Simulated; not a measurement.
# Mn, a composed functional: a self-consistent calculation at fixed positions

Program: an electronic-structure code (development build), plane waves with its own PAW datasets. The cell is a known structure type with other elements put in, then strained and with its atoms displaced. It was generated, and needn't be a real material.

## Input

Lengths are in Å, energies in eV and positions fractional. Keys for the starting density, mixing and convergence are left out.

```yaml
crystal:
  lattice:
    - [-1.570081, 1.560235, 1.554611]
    - [1.599566, -1.596202, 1.620064]
    - [1.570429, 1.59655, -1.590578]
  atoms:
    - { symbol: Mn, position: [0.044346, 0.057322, 0.027855] }
kpoints:
  mp_grid: { grid: [8, 8, 8], shift: [0.5, 0.5, 0.0] }
magnetization:
  spin_polarized: true
scf:
  occupations: { method: fermi_dirac }
hamiltonian:
  pseudopotentials: { kind: paw }
  xc: { exchange: r2scan, correlation: pbesol }
basis:
  ecutwfc: 500
```

## Result

- Free energy: -3907.6321 eV per cell, -3907.6321 eV per atom (its zero depends on the PAW datasets)
- Energy extrapolated to zero smearing: -3907.6191 eV per cell
- Valence electrons: 15
- k-points at the start of the run: 256
- Spin: collinear
- Total spin moment of the cell: about 3.9 μB

Electrons near each atom are the smooth valence density's integral over a sphere (radii in Å: Mn 1.40). The spheres may overlap, only waves up to 11 Å⁻¹ are summed, and the values aren't ionic charges. The spin moments are the program's own, from other spheres that don't overlap.

| Atom | Electrons | Spin moment, μB |
|---|---|---|
| Mn 1 | 14.20 | 3.89 |

Long-wave Fourier components of the smooth valence density, as its integral over the cell times exp(-iG·r), in electrons:

| h k l | d, Å | Re | Im |
|---|---|---|---|
| 0 1 0 | 2.264 | 7.87 | -2.96 |
| 0 1 -1 | 2.264 | 8.27 | -1.55 |
| 0 0 1 | 2.237 | 8.20 | -1.45 |
| 1 -1 0 | 2.236 | 8.30 | 0.68 |
| 1 0 -1 | 2.222 | 8.24 | -0.86 |
| 1 0 0 | 2.213 | 7.94 | -2.27 |
| 1 1 -1 | 1.587 | 5.19 | -2.59 |
| 1 -1 -1 | 1.585 | 5.60 | 1.47 |
| 1 -1 1 | 1.578 | 5.73 | -0.54 |
| 0 2 -1 | 1.312 | 3.57 | -2.17 |
| 1 -2 0 | 1.306 | 3.74 | 1.77 |
| 1 -2 1 | 1.304 | 3.98 | 1.09 |
| 0 1 1 | 1.297 | 3.50 | -2.08 |
| 0 1 -2 | 1.297 | 4.07 | -0.04 |

This state isn't known to be the ground state.
